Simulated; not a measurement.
# F, r2SCAN: a self-consistent calculation at fixed positions

Program: an electronic-structure code (development build), plane waves with its own PAW datasets. The system is an isolated atom, molecule or cluster in a periodic box.

## Input

Lengths are in Å, energies in eV and positions fractional. Keys for the starting density, mixing and convergence are left out.

```yaml
crystal:
  lattice:
    - [11.865434, 0.0, 0.0]
    - [0.0, 8.618659, 0.0]
    - [0.0, 0.0, 9.111315]
  atoms:
    - { symbol: F, position: [0.442506, 0.030121, 0.562271] }
kpoints:
  mp_grid: { grid: [1, 1, 1], shift: [0.0, 0.0, 0.0] }
magnetization:
  spin_polarized: false
scf:
  occupations: { method: cold, width: 0.1162 }
  lower_state_search: "off"
hamiltonian:
  pseudopotentials: { kind: paw }
  xc: r2scan
basis:
  ecutwfc: 500
```

## Result

- Free energy: -804.6454 eV per cell, -804.6454 eV per atom (its zero depends on the PAW datasets)
- Energy extrapolated to zero smearing: -804.6355 eV per cell
- Valence electrons: 7
- k-points at the start of the run: 1
- Spin: not polarised

Electrons near each atom are the smooth valence density's integral over a sphere (radii in Å: F 0.96). The spheres may overlap, only waves up to 11 Å⁻¹ are summed, and the values aren't ionic charges.

| Atom | Electrons |
|---|---|
| F 1 | 6.26 |

Long-wave Fourier components of the smooth valence density, as its integral over the cell times exp(-iG·r), in electrons:

| h k l | d, Å | Re | Im |
|---|---|---|---|
| 1 0 0 | 11.865 | -6.42 | -2.43 |
| 0 0 1 | 9.111 | -6.26 | 2.58 |
| 0 1 0 | 8.619 | 6.62 | -1.27 |
| 1 0 1 | 7.226 | 6.64 | -0.20 |
| 1 0 -1 | 7.226 | 4.85 | 4.54 |
| 1 1 0 | 6.973 | -6.52 | -1.13 |
| 1 -1 0 | 6.973 | -5.64 | -3.46 |
| 0 1 1 | 6.261 | -5.46 | 3.58 |
| 0 1 -1 | 6.261 | -6.40 | -1.31 |
| 2 0 0 | 5.933 | 4.86 | 4.29 |
| 1 1 1 | 5.537 | 6.26 | -1.39 |
| 1 1 -1 | 5.537 | 5.42 | 3.42 |
| 1 -1 1 | 5.537 | 6.33 | 1.02 |
| 1 -1 -1 | 5.537 | 3.77 | 5.18 |

This state isn't known to be the ground state.
